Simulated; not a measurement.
# O2Na5PtS, r2SCAN with spin-orbit coupling: a self-consistent calculation at fixed positions

Program: an electronic-structure code (development build), plane waves with its own PAW datasets. The cell is a known structure type with other elements put in, at an estimated volume. It was generated, and needn't be a real material.

## Input

Lengths are in Å, energies in eV and positions fractional. Keys for the starting density, mixing and convergence are left out.

```yaml
crystal:
  lattice:
    - [4.610601, 0.0, 0.0]
    - [0.0, 4.610601, 0.0]
    - [0.0, 0.0, 8.301007]
  atoms:
    - { symbol: O, position: [0.0, 0.0, 0.2198] }
    - { symbol: O, position: [0.0, 0.0, 0.7802] }
    - { symbol: Na, position: [0.5, 0.0, 0.2622] }
    - { symbol: Na, position: [0.0, 0.5, 0.2622] }
    - { symbol: Na, position: [0.5, 0.0, 0.7378] }
    - { symbol: Na, position: [0.0, 0.5, 0.7378] }
    - { symbol: Pt, position: [0.0, 0.0, 0.0] }
    - { symbol: Na, position: [0.0, 0.0, 0.5] }
    - { symbol: S, position: [0.5, 0.5, 0.5] }
kpoints:
  mp_grid: { grid: [4, 4, 2], shift: [0.0, 0.0, 0.0] }
magnetization:
  noncollinear: true
  spin_orbit: true
scf:
  occupations: { method: cold, width: 0.0491 }
hamiltonian:
  pseudopotentials: { kind: paw_fr }
  xc: r2scan
basis:
  ecutwfc: 500
```

## Result

- Free energy: -22001.9771 eV per cell, -2444.6641 eV per atom (its zero depends on the PAW datasets)
- Energy extrapolated to zero smearing: -22001.9741 eV per cell
- Valence electrons: 81
- k-points at the start of the run: 12
- Spin: spinor wavefunctions, with every site's spin moment under 0.01 μB

Electrons near each atom are the smooth valence density's integral over a sphere (radii in Å: O 0.95, Na 1.40, Pt 1.40, S 1.32). The spheres may overlap, only waves up to 11 Å⁻¹ are summed, and the values aren't ionic charges.

| Atom | Electrons |
|---|---|
| O 1 | 5.79 |
| O 2 | 5.79 |
| Na 3 | 8.34 |
| Na 4 | 8.34 |
| Na 5 | 8.34 |
| Na 6 | 8.34 |
| Pt 7 | 17.60 |
| Na 8 | 8.32 |
| S 9 | 5.26 |

Long-wave Fourier components of the smooth valence density, as its integral over the cell times exp(-iG·r), in electrons:

| h k l | d, Å | Re | Im |
|---|---|---|---|
| 0 0 1 | 8.301 | 2.42 | 0.00 |
| 0 1 0 | 4.611 | 28.5 | 0.00 |
| 1 0 0 | 4.611 | 28.5 | 0.00 |
| 0 0 2 | 4.151 | -13.9 | 0.00 |
| 0 1 1 | 4.031 | 12.1 | 0.00 |
| 0 1 -1 | 4.031 | 12.1 | 0.00 |
| 1 0 1 | 4.031 | 12.1 | 0.00 |
| 1 0 -1 | 4.031 | 12.1 | 0.00 |
| 1 1 0 | 3.260 | 3.51 | 0.00 |
| 1 -1 0 | 3.260 | 3.51 | 0.00 |
| 0 1 2 | 3.085 | 6.31 | 0.00 |
| 0 1 -2 | 3.085 | 6.31 | 0.00 |
| 1 0 2 | 3.085 | 6.31 | 0.00 |
| 1 0 -2 | 3.085 | 6.31 | 0.00 |

A later search on this cell and these settings reached a state 20 meV per atom lower, so the state above isn't the ground state.
